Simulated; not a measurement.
# Hg4As6I2, a composed functional: a self-consistent calculation at fixed positions

Program: an electronic-structure code (development build), plane waves with its own PAW datasets. The cell is a slab in vacuum. It was generated, and needn't be a real material.

## Input

Lengths are in Å, energies in eV and positions fractional. Keys for the starting density, mixing and convergence are left out.

```yaml
crystal:
  lattice:
    - [6.363712, 0.0, 0.0]
    - [0.789032, 7.79304, 0.0]
    - [0.0, 0.0, 14.968795]
  atoms:
    - { symbol: Hg, position: [0.108306, 0.737809, 0.024894] }
    - { symbol: Hg, position: [0.467581, 0.876658, 0.242335] }
    - { symbol: Hg, position: [0.886058, 0.316873, 0.122841] }
    - { symbol: Hg, position: [0.269944, 0.330172, 0.314152] }
    - { symbol: As, position: [0.931492, 0.146527, 0.348996] }
    - { symbol: As, position: [0.74386, 0.545265, 0.255252] }
    - { symbol: As, position: [0.844139, 0.020577, 0.217854] }
    - { symbol: As, position: [0.033146, 0.611402, 0.317952] }
    - { symbol: As, position: [0.113722, 0.873724, 0.203758] }
    - { symbol: As, position: [0.638103, 0.351513, 0.380999] }
    - { symbol: I, position: [0.638237, 0.785106, 0.045669] }
    - { symbol: I, position: [0.300828, 0.291744, 0.133395] }
kpoints:
  mp_grid: { grid: [3, 3, 1], shift: [0.0, 0.0, 0.0] }
magnetization:
  spin_polarized: false
scf:
  occupations: { method: gaussian, width: 0.0195 }
  lower_state_search: "off"
hamiltonian:
  pseudopotentials: { kind: paw }
  xc: { exchange: { pbe: 0.71, slater: 0.29 }, correlation: pbesol }
basis:
  ecutwfc: 420
```

## Result

- Free energy: -98750.7116 eV per cell, -8229.2260 eV per atom (its zero depends on the PAW datasets)
- Energy extrapolated to zero smearing: -98750.7107 eV per cell
- Valence electrons: 204
- k-points at the start of the run: 5
- Spin: not polarised

Electrons near each atom are the smooth valence density's integral over a sphere (radii in Å: Hg 1.40, As 1.40, I 1.40). The spheres may overlap, only waves up to 11 Å⁻¹ are summed, and the values aren't ionic charges.

| Atom | Electrons |
|---|---|
| Hg 1 | 18.46 |
| Hg 2 | 18.64 |
| Hg 3 | 18.59 |
| Hg 4 | 18.72 |
| As 5 | 14.13 |
| As 6 | 14.17 |
| As 7 | 14.68 |
| As 8 | 14.15 |
| As 9 | 14.66 |
| As 10 | 14.02 |
| I 11 | 15.03 |
| I 12 | 15.16 |

Long-wave Fourier components of the smooth valence density, as the integral over the cell of the density times exp(-iG·r), in electrons:

| h k l | d, Å | Re | Im |
|---|---|---|---|
| 0 0 1 | 14.969 | 34.9 | -150 |
| 0 1 0 | 7.793 | -5.61 | -2.73 |
| 0 0 2 | 7.484 | -52.3 | -10.9 |
| 0 1 1 | 6.912 | -4.86 | 31.8 |
| 0 1 -1 | 6.912 | 23.5 | 28.9 |
| 1 0 0 | 6.331 | 27.1 | 5.52 |
| 1 0 1 | 5.831 | 13.1 | -23.1 |
| 1 0 -1 | 5.831 | 4.54 | 13.4 |
| 0 1 2 | 5.398 | 5.19 | -1.74 |
| 0 1 -2 | 5.398 | -22.0 | 30.9 |
| 1 1 0 | 5.176 | 1.77 | -1.95 |
| 0 0 3 | 4.990 | 31.1 | 5.19 |
| 1 1 1 | 4.892 | -16.0 | -1.22 |
| 1 1 -1 | 4.892 | -2.03 | -2.91 |

This state isn't known to be the ground state.
